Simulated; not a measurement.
# Zr4O8, a composed functional: a self-consistent calculation at fixed positions

Program: an electronic-structure code (development build), plane waves with its own PAW datasets. The cell matches entry 2108454 of the Crystallography Open Database, at 0.983 times its volume per atom.

## Input

Lengths are in Å, energies in eV and positions fractional. Keys for the starting density, mixing and convergence are left out.

```yaml
crystal:
  lattice:
    - [5.06203011, 0.0, 0.0]
    - [0.0, 5.17967728, 0.0]
    - [-0.78742669, 0.0, 5.14228115]
  atoms:
    - { symbol: Zr, position: [0.2761, 0.0388, 0.208] }
    - { symbol: Zr, position: [0.7239, 0.5388, 0.292] }
    - { symbol: Zr, position: [0.7239, 0.9612, 0.792] }
    - { symbol: Zr, position: [0.2761, 0.4612, 0.708] }
    - { symbol: O, position: [0.0775, 0.3501, 0.3278] }
    - { symbol: O, position: [0.9225, 0.8501, 0.1722] }
    - { symbol: O, position: [0.9225, 0.6499, 0.6722] }
    - { symbol: O, position: [0.0775, 0.1499, 0.8278] }
    - { symbol: O, position: [0.4449, 0.7591, 0.487] }
    - { symbol: O, position: [0.5551, 0.2591, 0.013] }
    - { symbol: O, position: [0.5551, 0.2409, 0.513] }
    - { symbol: O, position: [0.4449, 0.7409, 0.987] }
kpoints:
  mp_grid: { grid: [4, 4, 4], shift: [0.0, 0.5, 0.0] }
magnetization:
  spin_polarized: false
scf:
  occupations: { method: gaussian, width: 0.0359 }
  lower_state_search: "off"
hamiltonian:
  pseudopotentials: { kind: paw }
  xc: { exchange: { b88: 0.9, rpbe: 0.1 }, correlation: pbe }
total_charge: 2
basis:
  ecutwfc: 420
```

## Result

- Free energy: -21380.9295 eV per cell, -1781.7441 eV per atom (its zero depends on the PAW datasets)
- Energy extrapolated to zero smearing: -21380.9254 eV per cell
- Valence electrons: 94
- k-points at the start of the run: 20
- Spin: not polarised

Electrons near each atom are the smooth valence density's integral over a sphere (radii in Å: Zr 1.40, O 0.95). The spheres may overlap, only waves up to 11 Å⁻¹ are summed, and the values aren't ionic charges.

| Atom | Electrons |
|---|---|
| Zr 1 | 10.30 |
| Zr 2 | 10.30 |
| Zr 3 | 10.30 |
| Zr 4 | 10.30 |
| O 5 | 5.71 |
| O 6 | 5.71 |
| O 7 | 5.71 |
| O 8 | 5.71 |
| O 9 | 5.72 |
| O 10 | 5.72 |
| O 11 | 5.72 |
| O 12 | 5.72 |

Long-wave Fourier components of the smooth valence density, as its integral over the cell times exp(-iG·r), in electrons:

| h k l | d, Å | Re | Im |
|---|---|---|---|
| 1 0 0 | 5.004 | -6.95 | 0.00 |
| 0 1 1 | 3.649 | 11.6 | 0.00 |
| 0 1 -1 | 3.649 | 11.6 | 0.00 |
| 1 1 0 | 3.599 | -7.39 | 0.00 |
| 1 -1 0 | 3.599 | 7.39 | 0.00 |
| 1 1 -1 | 3.112 | 22.5 | 0.00 |
| 1 -1 -1 | 3.112 | 22.5 | 0.00 |
| 1 1 1 | 2.808 | -11.6 | 0.00 |
| 1 -1 1 | 2.808 | -11.6 | 0.00 |
| 0 2 0 | 2.590 | -3.89 | 0.00 |
| 0 0 2 | 2.571 | -9.84 | 0.00 |
| 2 0 0 | 2.502 | 3.32 | 0.00 |
| 1 0 -2 | 2.442 | -17.1 | 0.00 |
| 0 2 1 | 2.313 | 4.72 | 0.00 |

This state isn't known to be the ground state.
